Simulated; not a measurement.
# Y2O2Ca2, a composed functional: a self-consistent calculation at fixed positions

Program: an electronic-structure code (development build), plane waves with its own PAW datasets. The cell is a known structure type with other elements put in, at an estimated volume, with no exact symmetry. It was generated, and needn't be a real material.

## Input

Lengths are in Å, energies in eV and positions fractional. Keys for the starting density, mixing and convergence are left out.

```yaml
crystal:
  lattice:
    - [3.85131939, 0.03887149, -0.01509249]
    - [0.03887149, 3.92843223, 0.10380348]
    - [-0.02841114, 0.19539844, 7.33118529]
  atoms:
    - { symbol: "Y", position: [0.000328, 0.485559, 0.168969] }
    - { symbol: "Y", position: [0.499443, 0.012778, 0.837627] }
    - { symbol: O, position: [0.008167, 0.999815, 0.993035] }
    - { symbol: O, position: [0.465752, 0.509761, 0.001741] }
    - { symbol: Ca, position: [0.97044, 0.496305, 0.599324] }
    - { symbol: Ca, position: [0.524808, 0.000553, 0.35166] }
kpoints:
  mp_grid: { grid: [5, 5, 3], shift: [0.0, 0.5, 0.5] }
magnetization:
  spin_polarized: false
scf:
  occupations: { method: cold, width: 0.0135 }
  lower_state_search: "off"
hamiltonian:
  pseudopotentials: { kind: paw }
  xc: { exchange: r2scan, correlation: pbesol }
basis:
  ecutwfc: 500
```

## Result

- Free energy: -12526.0189 eV per cell, -2087.6698 eV per atom (its zero depends on the PAW datasets)
- Energy extrapolated to zero smearing: -12526.0189 eV per cell
- Valence electrons: 54
- k-points at the start of the run: 38
- Spin: not polarised

Electrons near each atom are the smooth valence density's integral over a sphere (radii in Å: Y 1.40, O 0.95, Ca 1.40). The spheres may overlap, only waves up to 11 Å⁻¹ are summed, and the values aren't ionic charges.

| Atom | Electrons |
|---|---|
| Y 1 | 9.08 |
| Y 2 | 9.03 |
| O 3 | 5.76 |
| O 4 | 5.76 |
| Ca 5 | 8.62 |
| Ca 6 | 8.69 |

Long-wave Fourier components of the smooth valence density, as its integral over the cell times exp(-iG·r), in electrons:

| h k l | d, Å | Re | Im |
|---|---|---|---|
| 0 0 1 | 7.323 | 8.42 | -1.96 |
| 0 1 0 | 3.924 | 0.08 | -0.93 |
| 1 0 0 | 3.851 | -0.02 | 0.83 |
| 0 0 2 | 3.662 | 4.31 | 0.70 |
| 0 1 1 | 3.538 | 1.50 | 2.19 |
| 1 0 -1 | 3.420 | -1.42 | -1.00 |
| 1 0 1 | 3.396 | -1.24 | -4.58 |
| 0 1 -1 | 3.385 | 1.51 | -2.26 |
| 1 1 0 | 2.777 | -10.9 | 0.14 |
| 0 1 2 | 2.751 | -2.89 | 19.2 |
| 1 -1 0 | 2.721 | -10.9 | 0.95 |
| 1 0 -2 | 2.665 | 2.61 | 15.9 |
| 1 0 2 | 2.642 | 2.93 | -17.9 |
| 1 1 1 | 2.624 | 11.1 | 1.99 |

This state isn't known to be the ground state.
